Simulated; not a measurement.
# NaSn2As2, PBE: a self-consistent calculation at fixed positions

Program: an electronic-structure code (development build), plane waves with its own PAW datasets. The cell is strained, with displaced atoms. It was generated, and needn't be a real material.

## Input

Lengths are in Å, energies in eV and positions fractional. Keys for the starting density, mixing and convergence are left out.

```yaml
crystal:
  lattice:
    - [4.080176, -0.002083, -0.000994]
    - [-2.041892, 3.535801, 0.001239]
    - [-2.04297, 1.181259, 9.362003]
  atoms:
    - { symbol: Na, position: [0.041794, 0.066048, 0.004808] }
    - { symbol: Sn, position: [0.176477, 0.722463, 0.63486] }
    - { symbol: Sn, position: [0.817631, 0.239246, 0.363423] }
    - { symbol: As, position: [0.42539, 0.55405, 0.229991] }
    - { symbol: As, position: [0.630083, 0.353139, 0.781236] }
kpoints:
  mp_grid: { grid: [5, 5, 2], shift: [0.0, 0.0, 0.5] }
magnetization:
  spin_polarized: false
scf:
  occupations: { method: fermi_dirac }
  lower_state_search: "off"
hamiltonian:
  pseudopotentials: { kind: paw }
  xc: pbe
basis:
  ecutwfc: 420
```

## Result

- Free energy: -23247.8824 eV per cell, -4649.5765 eV per atom (its zero depends on the PAW datasets)
- Energy extrapolated to zero smearing: -23247.8600 eV per cell
- Valence electrons: 67
- k-points at the start of the run: 25
- Spin: not polarised

Electrons near each atom are the smooth valence density's integral over a sphere (radii in Å: Na 1.40, Sn 1.40, As 1.40). The spheres may overlap, only waves up to 11 Å⁻¹ are summed, and the values aren't ionic charges.

| Atom | Electrons |
|---|---|
| Na 1 | 8.23 |
| Sn 2 | 12.20 |
| Sn 3 | 12.24 |
| As 4 | 14.12 |
| As 5 | 14.06 |

Long-wave Fourier components of the smooth valence density, as the integral over the cell of the density times exp(-iG·r), in electrons:

| h k l | d, Å | Re | Im |
|---|---|---|---|
| 0 0 1 | 9.361 | -4.03 | -0.50 |
| 0 0 2 | 4.681 | -18.9 | 1.18 |
| 1 -1 -1 | 3.508 | -5.32 | 8.99 |
| 0 1 0 | 3.507 | -11.7 | -8.13 |
| 1 0 0 | 3.505 | -2.87 | 1.39 |
| 0 1 1 | 3.428 | 3.03 | -2.15 |
| 1 -1 0 | 3.428 | -3.99 | -0.03 |
| 1 0 -1 | 3.426 | -0.53 | -3.23 |
| 1 -1 -2 | 3.159 | 3.86 | 5.14 |
| 0 1 -1 | 3.157 | 5.44 | -5.80 |
| 1 0 1 | 3.155 | -1.50 | 1.33 |
| 0 0 3 | 3.120 | 11.1 | 0.62 |
| 0 1 2 | 2.992 | 40.6 | 3.29 |
| 1 -1 1 | 2.991 | 38.5 | -10.2 |

This state isn't known to be the ground state.
